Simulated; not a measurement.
# Ba2Mn2O8, a composed functional: a self-consistent calculation at fixed positions

Program: an electronic-structure code (development build), plane waves with its own PAW datasets. The cell is a known structure type with other elements put in, at an estimated volume. It was generated, and needn't be a real material.

## Input

Lengths are in Å, energies in eV and positions fractional. Keys for the starting density, mixing and convergence are left out.

```yaml
crystal:
  lattice:
    - [0.0, 5.51794873, 0.0]
    - [5.51794873, 0.0, 0.0]
    - [2.75897436, 2.75897436, -6.03624652]
  atoms:
    - { symbol: Ba, position: [0.875, 0.625, 0.75] }
    - { symbol: Ba, position: [0.125, 0.375, 0.25] }
    - { symbol: Mn, position: [0.375, 0.125, 0.75] }
    - { symbol: Mn, position: [0.625, 0.875, 0.25] }
    - { symbol: O, position: [0.70276, 0.35746, 0.5812] }
    - { symbol: O, position: [0.85746, 0.71604, 0.0812] }
    - { symbol: O, position: [0.21604, 0.06134, 0.5812] }
    - { symbol: O, position: [0.56134, 0.20276, 0.0812] }
    - { symbol: O, position: [0.29724, 0.64254, 0.4188] }
    - { symbol: O, position: [0.14254, 0.28396, 0.9188] }
    - { symbol: O, position: [0.78396, 0.93866, 0.4188] }
    - { symbol: O, position: [0.43866, 0.79724, 0.9188] }
kpoints:
  mp_grid: { grid: [4, 4, 3], shift: [0.0, 0.0, 0.5] }
magnetization:
  spin_polarized: false
scf:
  occupations: { method: fermi_dirac, width: 0.0161 }
  lower_state_search: "off"
hamiltonian:
  pseudopotentials: { kind: paw }
  xc: { exchange: { rpw86: 0.81, pbe: 0.19 }, correlation: lyp }
basis:
  ecutwfc: 420
```

## Result

- Free energy: -24401.6770 eV per cell, -2033.4731 eV per atom (its zero depends on the PAW datasets)
- Energy extrapolated to zero smearing: -24401.6663 eV per cell
- Valence electrons: 98
- k-points at the start of the run: 26
- Spin: not polarised

Electrons near each atom are the smooth valence density's integral over a sphere (radii in Å: Ba 1.40, Mn 1.40, O 0.95). The spheres may overlap, only waves up to 11 Å⁻¹ are summed, and the values aren't ionic charges.

| Atom | Electrons |
|---|---|
| Ba 1 | 7.44 |
| Ba 2 | 7.44 |
| Mn 3 | 15.14 |
| Mn 4 | 15.14 |
| O 5 | 5.51 |
| O 6 | 5.51 |
| O 7 | 5.51 |
| O 8 | 5.51 |
| O 9 | 5.51 |
| O 10 | 5.51 |
| O 11 | 5.51 |
| O 12 | 5.51 |

Long-wave Fourier components of the smooth valence density, as its integral over the cell times exp(-iG·r), in electrons:

| h k l | d, Å | Re | Im |
|---|---|---|---|
| 0 1 0 | 5.019 | 12.9 | 0.00 |
| 0 1 1 | 5.019 | 12.9 | 0.00 |
| 1 0 0 | 5.019 | -12.9 | 0.00 |
| 1 0 1 | 5.019 | 12.9 | 0.00 |
| 1 -1 1 | 3.277 | 29.8 | 0.00 |
| 1 -1 -1 | 3.277 | -29.8 | 0.00 |
| 1 1 0 | 3.277 | -29.8 | 0.00 |
| 1 1 2 | 3.277 | 29.8 | 0.00 |
| 0 1 2 | 3.251 | -16.5 | 0.00 |
| 0 1 -1 | 3.251 | -16.5 | 0.00 |
| 1 0 2 | 3.251 | 16.5 | 0.00 |
| 1 0 -1 | 3.251 | -16.5 | 0.00 |
| 0 0 2 | 3.018 | -8.77 | 0.00 |
| 0 2 1 | 2.759 | 3.70 | 0.00 |

This state isn't known to be the ground state.
